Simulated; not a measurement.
# La2O2S, r2SCAN: a self-consistent calculation at fixed positions

Program: an electronic-structure code (development build), plane waves with its own PAW datasets. The cell is a known structure type with other elements put in, at an estimated volume. It was generated, and needn't be a real material.

## Input

Lengths are in Å, energies in eV and positions fractional. Keys for the starting density, mixing and convergence are left out.

```yaml
crystal:
  lattice:
    - [2.027557, 3.511828, 0.0]
    - [-2.027557, 3.511828, 0.0]
    - [0.0, 0.0, 7.097944]
  atoms:
    - { symbol: La, position: [0.3333, 0.3334, 0.29] }
    - { symbol: La, position: [0.6667, 0.6666, 0.71] }
    - { symbol: O, position: [0.3333, 0.3334, 0.62] }
    - { symbol: O, position: [0.6667, 0.6666, 0.38] }
    - { symbol: S, position: [0.0, 0.0, 0.0] }
kpoints:
  mp_grid: { grid: [5, 5, 3], shift: [0.0, 0.0, 0.0] }
magnetization:
  spin_polarized: false
scf:
  occupations: { method: fermi_dirac, width: 0.1208 }
  lower_state_search: "off"
hamiltonian:
  pseudopotentials: { kind: paw }
  xc: r2scan
basis:
  ecutwfc: 500
```

## Result

- Free energy: -14584.3457 eV per cell, -2916.8691 eV per atom (its zero depends on the PAW datasets)
- Energy extrapolated to zero smearing: -14584.3457 eV per cell
- Valence electrons: 40
- k-points at the start of the run: 24
- Spin: not polarised

Electrons near each atom are the smooth valence density's integral over a sphere (radii in Å: La 1.40, O 0.95, S 1.32). The spheres may overlap, only waves up to 11 Å⁻¹ are summed, and the values aren't ionic charges.

| Atom | Electrons |
|---|---|
| La 1 | 8.21 |
| La 2 | 8.21 |
| O 3 | 5.73 |
| O 4 | 5.73 |
| S 5 | 5.37 |

Long-wave Fourier components of the smooth valence density, as its integral over the cell times exp(-iG·r), in electrons:

| h k l | d, Å | Re | Im |
|---|---|---|---|
| 0 0 1 | 7.098 | -7.47 | 0.00 |
| 0 0 2 | 3.549 | -4.88 | 0.00 |
| 0 1 0 | 3.512 | -6.78 | 0.00 |
| 1 0 0 | 3.512 | -6.77 | 0.00 |
| 1 1 0 | 3.512 | -6.77 | 0.00 |
| 0 1 1 | 3.148 | 5.87 | 0.00 |
| 0 1 -1 | 3.148 | 9.22 | 0.00 |
| 1 0 1 | 3.148 | 5.86 | 0.00 |
| 1 0 -1 | 3.148 | 9.22 | 0.00 |
| 1 1 1 | 3.148 | 9.22 | 0.00 |
| 1 1 -1 | 3.148 | 5.86 | 0.00 |
| 0 1 2 | 2.496 | -0.53 | 0.00 |
| 0 1 -2 | 2.496 | 8.45 | 0.00 |
| 1 0 2 | 2.496 | -0.54 | 0.00 |

This state isn't known to be the ground state.
